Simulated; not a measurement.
# Sb2P2Se10, r2SCAN: a self-consistent calculation at fixed positions

Program: an electronic-structure code (development build), plane waves with its own PAW datasets. The cell is a known structure type with other elements put in, at an estimated volume. It was generated, and needn't be a real material.

## Input

Lengths are in Å, energies in eV and positions fractional. Keys for the starting density, mixing and convergence are left out.

```yaml
crystal:
  lattice:
    - [4.359261, 5.156522, 0.0]
    - [4.359261, -5.156522, 0.0]
    - [3.951271, 0.0, -8.137304]
  atoms:
    - { symbol: Sb, position: [0.0, 0.0, 0.0] }
    - { symbol: Sb, position: [0.0, 0.0, 0.5] }
    - { symbol: P, position: [0.3348, 0.6652, 0.75] }
    - { symbol: P, position: [0.6652, 0.3348, 0.25] }
    - { symbol: Se, position: [0.8635, 0.3133, 0.3746] }
    - { symbol: Se, position: [0.6867, 0.1365, 0.1254] }
    - { symbol: Se, position: [0.1365, 0.6867, 0.6254] }
    - { symbol: Se, position: [0.3133, 0.8635, 0.8746] }
    - { symbol: Se, position: [0.6288, 0.7408, 0.5988] }
    - { symbol: Se, position: [0.2592, 0.3712, 0.9012] }
    - { symbol: Se, position: [0.3712, 0.2592, 0.4012] }
    - { symbol: Se, position: [0.7408, 0.6288, 0.0988] }
    - { symbol: Se, position: [0.9105, 0.0895, 0.75] }
    - { symbol: Se, position: [0.0895, 0.9105, 0.25] }
kpoints:
  mp_grid: { grid: [3, 3, 3], shift: [0.0, 0.0, 0.5] }
magnetization:
  spin_polarized: false
scf:
  occupations: { method: gaussian, width: 0.0216 }
  lower_state_search: "off"
hamiltonian:
  pseudopotentials: { kind: paw }
  xc: r2scan
basis:
  ecutwfc: 500
```

## Result

- Free energy: -69288.2773 eV per cell, -4949.1627 eV per atom (its zero depends on the PAW datasets)
- Energy extrapolated to zero smearing: -69288.2773 eV per cell
- Valence electrons: 200
- k-points at the start of the run: 10
- Spin: not polarised

Electrons near each atom are the smooth valence density's integral over a sphere (radii in Å: Sb 1.40, P 1.39, Se 1.40). The spheres may overlap, only waves up to 11 Å⁻¹ are summed, and the values aren't ionic charges.

| Atom | Electrons |
|---|---|
| Sb 1 | 13.37 |
| Sb 2 | 13.37 |
| P 3 | 6.77 |
| P 4 | 6.77 |
| Se 5 | 15.47 |
| Se 6 | 15.47 |
| Se 7 | 15.47 |
| Se 8 | 15.47 |
| Se 9 | 15.49 |
| Se 10 | 15.49 |
| Se 11 | 15.49 |
| Se 12 | 15.49 |
| Se 13 | 15.20 |
| Se 14 | 15.20 |

Long-wave Fourier components of the smooth valence density, as its integral over the cell times exp(-iG·r), in electrons:

| h k l | d, Å | Re | Im |
|---|---|---|---|
| 0 1 0 | 6.243 | 32.1 | 0.00 |
| 1 0 0 | 6.243 | 32.1 | 0.00 |
| 0 1 1 | 6.078 | -23.5 | 0.00 |
| 1 0 1 | 6.078 | 23.5 | 0.00 |
| 1 -1 0 | 5.157 | 22.1 | 0.00 |
| 1 -1 1 | 4.356 | -36.8 | 0.00 |
| 1 -1 -1 | 4.356 | 36.8 | 0.00 |
| 0 1 -1 | 4.285 | 31.8 | 0.00 |
| 1 0 -1 | 4.285 | -31.8 | 0.00 |
| 0 1 2 | 4.128 | 42.3 | 0.00 |
| 1 0 2 | 4.128 | 42.3 | 0.00 |
| 0 0 2 | 4.069 | 6.50 | 0.00 |
| 1 1 0 | 3.921 | 39.3 | 0.00 |
| 1 1 2 | 3.761 | -10.0 | 0.00 |

This state isn't known to be the ground state.
